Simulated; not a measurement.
# Co2La2Se2O2, r2SCAN: a self-consistent calculation at fixed positions

Program: an electronic-structure code (development build), plane waves with its own PAW datasets. The cell is a known structure type with other elements put in, at an estimated volume. It was generated, and needn't be a real material.

## Input

Lengths are in Å, energies in eV and positions fractional. Keys for the starting density, mixing and convergence are left out.

```yaml
crystal:
  lattice:
    - [3.99030862, 0.0, 0.0]
    - [0.0, 3.99030862, 0.0]
    - [0.0, 0.0, 8.63135124]
  atoms:
    - { symbol: Co, position: [0.25, 0.75, 0.5] }
    - { symbol: Co, position: [0.75, 0.25, 0.5] }
    - { symbol: La, position: [0.25, 0.25, 0.1398] }
    - { symbol: La, position: [0.75, 0.75, 0.8602] }
    - { symbol: Se, position: [0.25, 0.25, 0.6698] }
    - { symbol: Se, position: [0.75, 0.75, 0.3302] }
    - { symbol: O, position: [0.25, 0.75, 0.0] }
    - { symbol: O, position: [0.75, 0.25, 0.0] }
kpoints:
  mp_grid: { grid: [5, 5, 2], shift: [0.0, 0.0, 0.5] }
magnetization:
  spin_polarized: true
scf:
  occupations: { method: gaussian, width: 0.0503 }
hamiltonian:
  pseudopotentials: { kind: paw }
  xc: r2scan
basis:
  ecutwfc: 500
```

## Result

- Free energy: -34897.3440 eV per cell, -4362.1680 eV per atom (its zero depends on the PAW datasets)
- Energy extrapolated to zero smearing: -34897.3440 eV per cell
- Valence electrons: 100
- k-points at the start of the run: 25 (the crystal's symmetry wasn't imposed)
- Spin: collinear
- Total spin moment of the cell: about 4.0 μB

Electrons near each atom are the smooth valence density's integral over a sphere (radii in Å: Co 1.39, La 1.40, Se 1.40, O 0.95). The spheres may overlap, only waves up to 11 Å⁻¹ are summed, and the values aren't ionic charges. The spin moments are the program's own, from other spheres that don't overlap.

| Atom | Electrons | Spin moment, μB |
|---|---|---|
| Co 1 | 16.50 | 1.89 |
| Co 2 | 16.50 | 1.89 |
| La 3 | 8.35 | 0.00 |
| La 4 | 8.35 | 0.00 |
| Se 5 | 15.30 | 0.07 |
| Se 6 | 15.30 | 0.07 |
| O 7 | 5.79 | 0.01 |
| O 8 | 5.79 | 0.01 |

Long-wave Fourier components of the smooth valence density, as its integral over the cell times exp(-iG·r), in electrons:

| h k l | d, Å | Re | Im |
|---|---|---|---|
| 0 0 1 | 8.631 | -23.4 | 0.00 |
| 0 0 2 | 4.316 | 23.4 | 0.00 |
| 0 1 1 | 3.622 | 13.1 | -0.03 |
| 0 1 -1 | 3.622 | -13.1 | 0.03 |
| 1 0 1 | 3.622 | 13.2 | 0.00 |
| 1 0 -1 | 3.622 | -13.2 | 0.00 |
| 0 1 2 | 2.930 | -25.7 | 0.03 |
| 0 1 -2 | 2.930 | 25.7 | -0.03 |
| 1 0 2 | 2.930 | -25.8 | 0.00 |
| 1 0 -2 | 2.930 | 25.8 | 0.00 |
| 0 0 3 | 2.877 | -1.13 | 0.00 |
| 1 1 0 | 2.822 | 4.98 | -0.07 |
| 1 -1 0 | 2.822 | -4.98 | -0.07 |
| 1 1 1 | 2.682 | -9.68 | 0.05 |

This state isn't known to be the ground state.
